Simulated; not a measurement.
# Sb2Te4V, r2SCAN with spin-orbit coupling: a self-consistent calculation at fixed positions

Program: an electronic-structure code (development build), plane waves with its own PAW datasets. The cell is a known structure type with other elements put in, then strained and with its atoms displaced. It was generated, and needn't be a real material.

## Input

Lengths are in Å, energies in eV and positions fractional. Keys for the starting density, mixing and convergence are left out.

```yaml
crystal:
  lattice:
    - [4.185488, -0.023031, 0.034999]
    - [-2.11269, 3.830328, 0.064886]
    - [-1.986519, 1.591255, 13.527799]
  atoms:
    - { symbol: Sb, position: [0.431165, 0.551146, 0.289728] }
    - { symbol: Sb, position: [0.606974, 0.446396, 0.708435] }
    - { symbol: Te, position: [0.196788, 0.885855, 0.441069] }
    - { symbol: Te, position: [0.877067, 0.129942, 0.559707] }
    - { symbol: V, position: [0.024174, 0.011804, 0.002969], spin: 2, spin_axis: [-0.70648, 0.53766, 0.46023] }
    - { symbol: Te, position: [0.312075, 0.719767, 0.850535] }
    - { symbol: Te, position: [0.669847, 0.236964, 0.143047] }
kpoints:
  mp_grid: { grid: [5, 5, 2], shift: [0.0, 0.5, 0.5] }
magnetization:
  noncollinear: true
  spin_orbit: true
scf:
  occupations: { method: methfessel_paxton, width: 0.0112 }
hamiltonian:
  pseudopotentials: { kind: paw_fr }
  xc: r2scan
basis:
  ecutwfc: 500
```

## Result

- Free energy: -43825.6240 eV per cell, -6260.8034 eV per atom (its zero depends on the PAW datasets)
- Energy extrapolated to zero smearing: -43825.6240 eV per cell
- Valence electrons: 107
- k-points at the start of the run: 50
- Spin: spinor wavefunctions
- Total spin moment of the cell: about (-2.1, 1.6, 1.4) μB

Electrons near each atom are the smooth valence density's integral over a sphere (radii in Å: Sb 1.40, Te 1.40, V 1.40). The spheres may overlap, only waves up to 11 Å⁻¹ are summed, and the values aren't ionic charges. The spin moments are the program's own, under a smooth weight round each atom that overlaps its neighbours', so an atom can show some of a neighbour's spin and they needn't add up to the total.

| Atom | Electrons | Spin moment (x, y, z), μB |
|---|---|---|
| Sb 1 | 12.88 | -0.02, 0.02, 0.02 |
| Sb 2 | 12.88 | -0.01, 0.01, 0.00 |
| Te 3 | 14.09 | 0.03, -0.02, -0.02 |
| Te 4 | 14.10 | 0.02, -0.02, -0.01 |
| V 5 | 11.55 | -1.78, 1.35, 1.16 |
| Te 6 | 14.08 | 0.03, -0.02, -0.02 |
| Te 7 | 14.10 | 0.03, -0.02, -0.02 |

Long-wave Fourier components of the smooth valence density, as its integral over the cell times exp(-iG·r), in electrons:

| h k l | d, Å | Re | Im |
|---|---|---|---|
| 0 0 1 | 13.507 | -4.74 | 0.16 |
| 0 0 2 | 6.753 | 1.90 | -1.11 |
| 0 0 3 | 4.502 | -7.32 | -1.63 |
| 0 1 0 | 3.783 | 4.62 | -1.85 |
| 0 1 1 | 3.780 | -6.52 | -3.16 |
| 1 -1 -1 | 3.674 | -0.60 | 0.11 |
| 1 0 0 | 3.649 | -5.98 | -2.59 |
| 1 -1 0 | 3.623 | -1.17 | -0.08 |
| 1 0 -1 | 3.572 | -1.52 | -2.90 |
| 0 1 -1 | 3.520 | 4.21 | 2.24 |
| 0 1 2 | 3.513 | 3.59 | -4.43 |
| 1 0 1 | 3.476 | -3.71 | 3.74 |
| 1 -1 -2 | 3.472 | 3.39 | 1.37 |
| 0 0 4 | 3.377 | 2.69 | -1.94 |

This state isn't known to be the ground state.
